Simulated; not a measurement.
# TlSc3B, PBE: a self-consistent calculation at fixed positions

Program: an electronic-structure code (development build), plane waves with its own PAW datasets. The cell matches entry 1511325 of the Crystallography Open Database, at 1.036 times its volume per atom.

## Input

Lengths are in Å, energies in eV and positions fractional. Keys for the starting density, mixing and convergence are left out.

```yaml
crystal:
  lattice:
    - [4.573739, 0.0, 0.0]
    - [0.0, 4.573739, 0.0]
    - [0.0, 0.0, 4.573739]
  atoms:
    - { symbol: Tl, position: [0.0, 0.0, 0.0] }
    - { symbol: Sc, position: [0.0, 0.5, 0.5] }
    - { symbol: Sc, position: [0.5, 0.0, 0.5] }
    - { symbol: Sc, position: [0.5, 0.5, 0.0] }
    - { symbol: B, position: [0.5, 0.5, 0.5] }
kpoints:
  mp_grid: { grid: [4, 4, 4], shift: [0.5, 0.5, 0.5] }
magnetization:
  spin_polarized: false
scf:
  occupations: { method: fermi_dirac }
  lower_state_search: "off"
hamiltonian:
  pseudopotentials: { kind: paw }
  xc: pbe
basis:
  ecutwfc: 420
```

## Result

- Free energy: -18009.2593 eV per cell, -3601.8519 eV per atom (its zero depends on the PAW datasets)
- Energy extrapolated to zero smearing: -18009.1957 eV per cell
- Valence electrons: 49
- k-points at the start of the run: 4
- Spin: not polarised

Electrons near each atom are the smooth valence density's integral over a sphere (radii in Å: Tl 1.40, Sc 1.40, B 1.15). The spheres may overlap, only waves up to 11 Å⁻¹ are summed, and the values aren't ionic charges.

| Atom | Electrons |
|---|---|
| Tl 1 | 11.44 |
| Sc 2 | 9.67 |
| Sc 3 | 9.67 |
| Sc 4 | 9.67 |
| B 5 | 3.02 |

Long-wave Fourier components of the smooth valence density, as its integral over the cell times exp(-iG·r), in electrons:

| h k l | d, Å | Re | Im |
|---|---|---|---|
| 0 0 1 | 4.574 | -0.98 | 0.00 |
| 0 1 0 | 4.574 | -0.98 | 0.00 |
| 1 0 0 | 4.574 | -0.98 | 0.00 |
| 0 1 1 | 3.234 | 2.55 | 0.00 |
| 0 1 -1 | 3.234 | 2.55 | 0.00 |
| 1 0 1 | 3.234 | 2.55 | 0.00 |
| 1 0 -1 | 3.234 | 2.55 | 0.00 |
| 1 1 0 | 3.234 | 2.55 | 0.00 |
| 1 -1 0 | 3.234 | 2.55 | 0.00 |
| 1 1 1 | 2.641 | 21.6 | 0.00 |
| 1 1 -1 | 2.641 | 21.6 | 0.00 |
| 1 -1 1 | 2.641 | 21.6 | 0.00 |
| 1 -1 -1 | 2.641 | 21.6 | 0.00 |
| 0 0 2 | 2.287 | 20.0 | 0.00 |

This state isn't known to be the ground state.
